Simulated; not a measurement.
# RuIrAs4, r2SCAN: a self-consistent calculation at fixed positions

Program: an electronic-structure code (development build), plane waves with its own PAW datasets. The cell is a crystal's, with a point defect. It was generated, and needn't be a real material.

## Input

Lengths are in Å, energies in eV and positions fractional. Keys for the starting density, mixing and convergence are left out.

```yaml
crystal:
  lattice:
    - [5.629204, 0.119914, 0.071613]
    - [0.136605, 6.08694, -0.221912]
    - [0.039165, -0.106534, 3.066974]
  atoms:
    - { symbol: Ru, position: [0.013202, 0.026191, 0.017446] }
    - { symbol: Ir, position: [0.508415, 0.492872, 0.442974] }
    - { symbol: As, position: [0.198157, 0.372498, 0.97877] }
    - { symbol: As, position: [0.84154, 0.669471, 0.077873] }
    - { symbol: As, position: [0.690499, 0.134405, 0.51056] }
    - { symbol: As, position: [0.277616, 0.842307, 0.587358] }
kpoints:
  mp_grid: { grid: [3, 3, 6], shift: [0.5, 0.0, 0.0] }
magnetization:
  spin_polarized: false
scf:
  occupations: { method: fermi_dirac, width: 0.0108 }
  lower_state_search: "off"
hamiltonian:
  pseudopotentials: { kind: paw }
  xc: r2scan
basis:
  ecutwfc: 500
```

## Result

- Free energy: -37298.2160 eV per cell, -6216.3693 eV per atom (its zero depends on the PAW datasets)
- Energy extrapolated to zero smearing: -37298.2149 eV per cell
- Valence electrons: 93
- k-points at the start of the run: 28
- Spin: not polarised

Electrons near each atom are the smooth valence density's integral over a sphere (radii in Å: Ru 1.40, Ir 1.40, As 1.40). The spheres may overlap, only waves up to 11 Å⁻¹ are summed, and the values aren't ionic charges.

| Atom | Electrons |
|---|---|
| Ru 1 | 15.72 |
| Ir 2 | 16.24 |
| As 3 | 14.33 |
| As 4 | 14.15 |
| As 5 | 14.30 |
| As 6 | 14.40 |

Long-wave Fourier components of the smooth valence density, as its integral over the cell times exp(-iG·r), in electrons:

| h k l | d, Å | Re | Im |
|---|---|---|---|
| 0 1 0 | 6.071 | -0.50 | 0.27 |
| 1 0 0 | 5.623 | 3.48 | -2.48 |
| 1 1 0 | 4.222 | 16.1 | 5.33 |
| 1 -1 0 | 4.036 | 13.4 | -0.75 |
| 0 0 1 | 3.060 | 0.53 | -2.12 |
| 0 2 0 | 3.035 | 8.45 | -1.46 |
| 0 1 -1 | 2.815 | -4.72 | -6.98 |
| 2 0 0 | 2.812 | -9.28 | -2.76 |
| 1 2 0 | 2.723 | 29.9 | -4.48 |
| 1 0 1 | 2.720 | 38.7 | -4.70 |
| 1 0 -1 | 2.657 | 19.8 | -2.96 |
| 0 1 1 | 2.657 | -3.31 | 6.33 |
| 1 -2 0 | 2.622 | -33.7 | 1.44 |
| 2 1 0 | 2.596 | -21.2 | -5.03 |

This state isn't known to be the ground state.
